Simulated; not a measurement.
# Sr2H2I2, RPBE: a self-consistent calculation at fixed positions

Program: an electronic-structure code (development build), plane waves with its own PAW datasets. The cell is a known structure type with other elements put in, at an estimated volume, with no exact symmetry. It was generated, and needn't be a real material.

## Input

Lengths are in Å, energies in eV and positions fractional. Keys for the starting density, mixing and convergence are left out.

```yaml
crystal:
  lattice:
    - [4.51123311, 0.09495566, -0.16359524]
    - [0.09495566, 4.21350879, 0.06146111]
    - [-0.3162615, 0.11881541, 8.4884767]
  atoms:
    - { symbol: Sr, position: [0.038161, 0.464014, 0.19513] }
    - { symbol: Sr, position: [0.491497, 0.029419, 0.804969] }
    - { symbol: H, position: [0.036614, 0.04254, 0.992477] }
    - { symbol: H, position: [0.508529, 0.468244, 0.000336] }
    - { symbol: I, position: [0.03713, 0.540352, 0.70273] }
    - { symbol: I, position: [0.49189, 0.001603, 0.297233] }
kpoints:
  mp_grid: { grid: [4, 4, 2], shift: [0.0, 0.0, 0.0] }
magnetization:
  spin_polarized: false
scf:
  occupations: { method: fermi_dirac, width: 0.0461 }
  lower_state_search: "off"
hamiltonian:
  pseudopotentials: { kind: paw }
  xc: rpbe
basis:
  ecutwfc: 420
```

## Result

- Free energy: -22183.2342 eV per cell, -3697.2057 eV per atom (its zero depends on the PAW datasets)
- Energy extrapolated to zero smearing: -22183.2342 eV per cell
- Valence electrons: 56
- k-points at the start of the run: 20
- Spin: not polarised

Electrons near each atom are the smooth valence density's integral over a sphere (radii in Å: Sr 1.40, H 0.66, I 1.40). The spheres may overlap, only waves up to 11 Å⁻¹ are summed, and the values aren't ionic charges.

| Atom | Electrons |
|---|---|
| Sr 1 | 8.05 |
| Sr 2 | 8.03 |
| H 3 | 0.62 |
| H 4 | 0.62 |
| I 5 | 15.23 |
| I 6 | 15.24 |

Long-wave Fourier components of the smooth valence density, as its integral over the cell times exp(-iG·r), in electrons:

| h k l | d, Å | Re | Im |
|---|---|---|---|
| 0 0 1 | 8.468 | -1.18 | 0.05 |
| 1 0 0 | 4.498 | -0.55 | -5.90 |
| 0 0 2 | 4.234 | -29.1 | 0.09 |
| 0 1 0 | 4.209 | 0.45 | 0.04 |
| 1 0 -1 | 4.101 | -1.11 | -12.2 |
| 1 0 1 | 3.856 | 1.10 | 12.4 |
| 0 1 1 | 3.817 | -3.37 | -14.2 |
| 0 1 -1 | 3.724 | 3.11 | 9.79 |
| 1 0 -2 | 3.204 | 1.98 | 21.7 |
| 1 1 0 | 3.145 | -28.0 | 4.92 |
| 0 1 2 | 3.032 | 1.09 | 16.3 |
| 1 -1 0 | 3.006 | -27.2 | -0.03 |
| 1 1 -1 | 2.977 | 9.39 | -2.51 |
| 1 0 2 | 2.975 | -1.24 | -13.5 |

This state isn't known to be the ground state.
